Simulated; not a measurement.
# Ba2YCu3O7, r2SCAN: a self-consistent calculation at fixed positions

Program: an electronic-structure code (development build), plane waves with its own PAW datasets. The cell matches entry 1001452 of the Crystallography Open Database, at 0.989 times its volume per atom.

## Input

Lengths are in Å, energies in eV and positions fractional. Keys for the starting density, mixing and convergence are left out.

```yaml
crystal:
  lattice:
    - [3.79916749, 0.0, 0.0]
    - [0.0, 3.86672508, 0.0]
    - [0.0, 0.0, 11.58871635]
  atoms:
    - { symbol: Ba, position: [0.5, 0.5, 0.1826] }
    - { symbol: Ba, position: [0.5, 0.5, 0.8174] }
    - { symbol: "Y", position: [0.5, 0.5, 0.5] }
    - { symbol: Cu, position: [0.0, 0.0, 0.0] }
    - { symbol: Cu, position: [0.0, 0.0, 0.3542] }
    - { symbol: Cu, position: [0.0, 0.0, 0.6458] }
    - { symbol: O, position: [0.0, 0.0, 0.1595] }
    - { symbol: O, position: [0.0, 0.0, 0.8405] }
    - { symbol: O, position: [0.5, 0.0, 0.3773] }
    - { symbol: O, position: [0.5, 0.0, 0.6227] }
    - { symbol: O, position: [0.0, 0.5, 0.3769] }
    - { symbol: O, position: [0.0, 0.5, 0.6231] }
    - { symbol: O, position: [0.0, 0.5, 0.0] }
kpoints:
  mp_grid: { grid: [5, 5, 2], shift: [0.5, 0.5, 0.5] }
magnetization:
  spin_polarized: false
scf:
  occupations: { method: fermi_dirac }
  lower_state_search: "off"
hamiltonian:
  pseudopotentials: { kind: paw }
  xc: r2scan
total_charge: -2
basis:
  ecutwfc: 500
```

## Result

- Free energy: -39647.3144 eV per cell, -3049.7934 eV per atom (its zero depends on the PAW datasets)
- Energy extrapolated to zero smearing: -39647.2618 eV per cell
- Valence electrons: 132
- k-points at the start of the run: 9
- Spin: not polarised

Electrons near each atom are the smooth valence density's integral over a sphere (radii in Å: Ba 1.40, Y 1.40, Cu 1.40, O 0.95). The spheres may overlap, only waves up to 11 Å⁻¹ are summed, and the values aren't ionic charges.

| Atom | Electrons |
|---|---|
| Ba 1 | 7.46 |
| Ba 2 | 7.46 |
| Y 3 | 9.04 |
| Cu 4 | 19.67 |
| Cu 5 | 19.46 |
| Cu 6 | 19.46 |
| O 7 | 5.75 |
| O 8 | 5.75 |
| O 9 | 5.79 |
| O 10 | 5.79 |
| O 11 | 5.79 |
| O 12 | 5.79 |
| O 13 | 5.72 |

Long-wave Fourier components of the smooth valence density, as its integral over the cell times exp(-iG·r), in electrons:

| h k l | d, Å | Re | Im |
|---|---|---|---|
| 0 0 1 | 11.589 | -11.5 | 0.00 |
| 0 0 2 | 5.794 | 8.96 | 0.00 |
| 0 1 0 | 3.867 | 36.3 | 0.00 |
| 0 0 3 | 3.863 | 37.9 | 0.00 |
| 1 0 0 | 3.799 | 46.7 | 0.00 |
| 0 1 1 | 3.668 | -0.59 | 0.00 |
| 0 1 -1 | 3.668 | -0.59 | 0.00 |
| 1 0 1 | 3.610 | 9.64 | 0.00 |
| 1 0 -1 | 3.610 | 9.64 | 0.00 |
| 0 1 2 | 3.216 | -2.07 | 0.00 |
| 0 1 -2 | 3.216 | -2.07 | 0.00 |
| 1 0 2 | 3.177 | 7.32 | 0.00 |
| 1 0 -2 | 3.177 | 7.32 | 0.00 |
| 0 0 4 | 2.897 | -25.4 | 0.00 |

This state isn't known to be the ground state.
